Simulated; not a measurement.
# La3Mg3Au3, PBE: a self-consistent calculation at fixed positions

Program: an electronic-structure code (development build), plane waves with its own PAW datasets. The cell is strained, with displaced atoms. It was generated, and needn't be a real material.

## Input

Lengths are in Å, energies in eV and positions fractional. Keys for the starting density, mixing and convergence are left out.

```yaml
crystal:
  lattice:
    - [7.554303, 0.274911, 0.07811]
    - [-3.539071, 6.571582, 0.089894]
    - [0.04262, 0.081245, 4.29246]
  atoms:
    - { symbol: La, position: [0.578289, 0.001594, 0.007464] }
    - { symbol: La, position: [0.406488, 0.409641, 0.015915] }
    - { symbol: La, position: [0.998525, 0.590382, 0.977525] }
    - { symbol: Mg, position: [0.236643, 0.996023, 0.506404] }
    - { symbol: Mg, position: [0.7644, 0.774125, 0.485956] }
    - { symbol: Mg, position: [0.99965, 0.240733, 0.503433] }
    - { symbol: Au, position: [0.326755, 0.663472, 0.478644] }
    - { symbol: Au, position: [0.672518, 0.339551, 0.498911] }
    - { symbol: Au, position: [0.017175, 0.005404, 0.985777] }
kpoints:
  mp_grid: { grid: [3, 3, 4], shift: [0.0, 0.0, 0.5] }
magnetization:
  spin_polarized: false
scf:
  occupations: { method: fermi_dirac }
  lower_state_search: "off"
hamiltonian:
  pseudopotentials: { kind: paw }
  xc: pbe
basis:
  ecutwfc: 420
```

## Result

- Free energy: -63975.3451 eV per cell, -7108.3717 eV per atom (its zero depends on the PAW datasets)
- Energy extrapolated to zero smearing: -63975.2052 eV per cell
- Valence electrons: 120
- k-points at the start of the run: 18
- Spin: not polarised

Electrons near each atom are the smooth valence density's integral over a sphere (radii in Å: La 1.40, Mg 1.40, Au 1.40). The spheres may overlap, only waves up to 11 Å⁻¹ are summed, and the values aren't ionic charges.

| Atom | Electrons |
|---|---|
| La 1 | 8.23 |
| La 2 | 8.24 |
| La 3 | 8.24 |
| Mg 4 | 9.09 |
| Mg 5 | 8.99 |
| Mg 6 | 9.04 |
| Au 7 | 17.93 |
| Au 8 | 17.92 |
| Au 9 | 17.96 |

Long-wave Fourier components of the smooth valence density, as its integral over the cell times exp(-iG·r), in electrons:

| h k l | d, Å | Re | Im |
|---|---|---|---|
| 1 0 0 | 6.778 | 5.58 | -2.53 |
| 0 1 0 | 6.692 | 4.19 | -0.36 |
| 1 -1 0 | 6.377 | 3.58 | -1.44 |
| 0 0 1 | 4.290 | -20.2 | -1.02 |
| 1 1 0 | 3.965 | 28.5 | -4.85 |
| 2 -1 0 | 3.769 | 28.2 | 1.56 |
| 1 -2 0 | 3.725 | 28.2 | -4.17 |
| 1 0 1 | 3.684 | 12.7 | 1.76 |
| 0 1 1 | 3.674 | 16.6 | 1.37 |
| 1 0 -1 | 3.568 | 13.6 | -5.45 |
| 1 -1 -1 | 3.563 | 12.4 | -2.14 |
| 1 -1 1 | 3.556 | 16.9 | -0.86 |
| 0 1 -1 | 3.552 | 13.0 | -2.59 |
| 2 0 0 | 3.389 | 0.07 | -2.18 |

This state isn't known to be the ground state.
